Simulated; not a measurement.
# CrAsPd2, PBE: a self-consistent calculation at fixed positions

Program: an electronic-structure code (development build), plane waves with its own PAW datasets. The system is an isolated atom, molecule or cluster in a periodic box.

## Input

Lengths are in Å, energies in eV and positions fractional. Keys for the starting density, mixing and convergence are left out.

```yaml
crystal:
  lattice:
    - [10.185161, 0.0, 0.0]
    - [0.0, 12.944568, 0.0]
    - [0.0, 0.0, 11.459317]
  atoms:
    - { symbol: Cr, position: [0.495292065, 0.478012959, 0.389371434], spin: 3 }
    - { symbol: As, position: [0.438081545, 0.498633799, 0.610628566] }
    - { symbol: Pd, position: [0.561918455, 0.344695223, 0.584864843], spin: 1 }
    - { symbol: Pd, position: [0.501135923, 0.655304777, 0.522965999], spin: 1 }
kpoints:
  mp_grid: { grid: [1, 1, 1], shift: [0.0, 0.0, 0.0] }
magnetization:
  spin_polarized: true
scf:
  occupations: { method: gaussian, width: 0.1945 }
hamiltonian:
  pseudopotentials: { kind: paw }
  xc: pbe
basis:
  ecutwfc: 420
```

## Result

- Free energy: -22172.7568 eV per cell, -5543.1892 eV per atom (its zero depends on the PAW datasets)
- Energy extrapolated to zero smearing: -22172.7048 eV per cell
- Valence electrons: 65
- k-points at the start of the run: 1
- Spin: collinear
- Total spin moment of the cell: about 3.8 μB

Electrons near each atom are the smooth valence density's integral over a sphere (radii in Å: Cr 1.40, As 1.40, Pd 1.40). The spheres may overlap, only waves up to 11 Å⁻¹ are summed, and the values aren't ionic charges. The spin moments are the program's own, from other spheres that don't overlap.

| Atom | Electrons | Spin moment, μB |
|---|---|---|
| Cr 1 | 12.79 | 3.83 |
| As 2 | 14.01 | -0.18 |
| Pd 3 | 17.10 | -0.09 |
| Pd 4 | 17.13 | -0.08 |

Long-wave Fourier components of the smooth valence density, as its integral over the cell times exp(-iG·r), in electrons:

| h k l | d, Å | Re | Im |
|---|---|---|---|
| 0 1 0 | 12.945 | -47.8 | -1.96 |
| 0 0 1 | 11.459 | -53.8 | 12.2 |
| 1 0 0 | 10.185 | -59.8 | 0.76 |
| 0 1 1 | 8.580 | 42.7 | -7.45 |
| 0 1 -1 | 8.580 | 34.6 | 6.83 |
| 1 1 0 | 8.004 | 49.1 | 2.88 |
| 1 -1 0 | 8.004 | 39.0 | 1.14 |
| 1 0 1 | 7.613 | 49.7 | -11.6 |
| 1 0 -1 | 7.613 | 49.8 | 9.19 |
| 1 1 1 | 6.562 | -44.6 | 8.35 |
| 1 1 -1 | 6.562 | -35.2 | -8.38 |
| 1 -1 1 | 6.562 | -29.4 | 1.00 |
| 1 -1 -1 | 6.562 | -33.6 | -5.58 |
| 0 2 0 | 6.472 | 13.7 | 3.55 |

This state isn't known to be the ground state.
